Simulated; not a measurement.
# AgNMn3, r2SCAN: a self-consistent calculation at fixed positions

Program: an electronic-structure code (development build), plane waves with its own PAW datasets. The cell matches entry 1509463 of the Crystallography Open Database, at 0.985 times its volume per atom.

## Input

Lengths are in Å, energies in eV and positions fractional. Keys for the starting density, mixing and convergence are left out.

```yaml
crystal:
  lattice:
    - [3.999576, 0.0, 0.0]
    - [0.0, 3.999576, 0.0]
    - [0.0, 0.0, 3.999576]
  atoms:
    - { symbol: Ag, position: [0.0, 0.0, 0.0] }
    - { symbol: "N", position: [0.5, 0.5, 0.5] }
    - { symbol: Mn, position: [0.0, 0.5, 0.5] }
    - { symbol: Mn, position: [0.5, 0.0, 0.5] }
    - { symbol: Mn, position: [0.5, 0.5, 0.0] }
kpoints:
  mp_grid: { grid: [5, 5, 5], shift: [0.5, 0.5, 0.5] }
magnetization:
  spin_polarized: false
scf:
  occupations: { method: fermi_dirac }
  lower_state_search: "off"
hamiltonian:
  pseudopotentials: { kind: paw }
  xc: r2scan
basis:
  ecutwfc: 500
```

## Result

- Free energy: -19697.7463 eV per cell, -3939.5493 eV per atom (its zero depends on the PAW datasets)
- Energy extrapolated to zero smearing: -19697.6119 eV per cell
- Valence electrons: 69
- k-points at the start of the run: 10
- Spin: not polarised

Electrons near each atom are the smooth valence density's integral over a sphere (radii in Å: Ag 1.40, N 1.02, Mn 1.40). The spheres may overlap, only waves up to 11 Å⁻¹ are summed, and the values aren't ionic charges.

| Atom | Electrons |
|---|---|
| Ag 1 | 18.22 |
| N 2 | 5.05 |
| Mn 3 | 14.68 |
| Mn 4 | 14.68 |
| Mn 5 | 14.68 |

Long-wave Fourier components of the smooth valence density, as its integral over the cell times exp(-iG·r), in electrons:

| h k l | d, Å | Re | Im |
|---|---|---|---|
| 0 0 1 | 4.000 | -0.98 | 0.00 |
| 0 1 0 | 4.000 | -0.98 | 0.00 |
| 1 0 0 | 4.000 | -0.98 | 0.00 |
| 0 1 1 | 2.828 | 5.21 | 0.00 |
| 0 1 -1 | 2.828 | 5.21 | 0.00 |
| 1 0 1 | 2.828 | 5.21 | 0.00 |
| 1 0 -1 | 2.828 | 5.21 | 0.00 |
| 1 1 0 | 2.828 | 5.21 | 0.00 |
| 1 -1 0 | 2.828 | 5.21 | 0.00 |
| 1 1 1 | 2.309 | 33.0 | 0.00 |
| 1 1 -1 | 2.309 | 33.0 | 0.00 |
| 1 -1 1 | 2.309 | 33.0 | 0.00 |
| 1 -1 -1 | 2.309 | 33.0 | 0.00 |
| 0 0 2 | 2.000 | 32.8 | 0.00 |

This state isn't known to be the ground state.
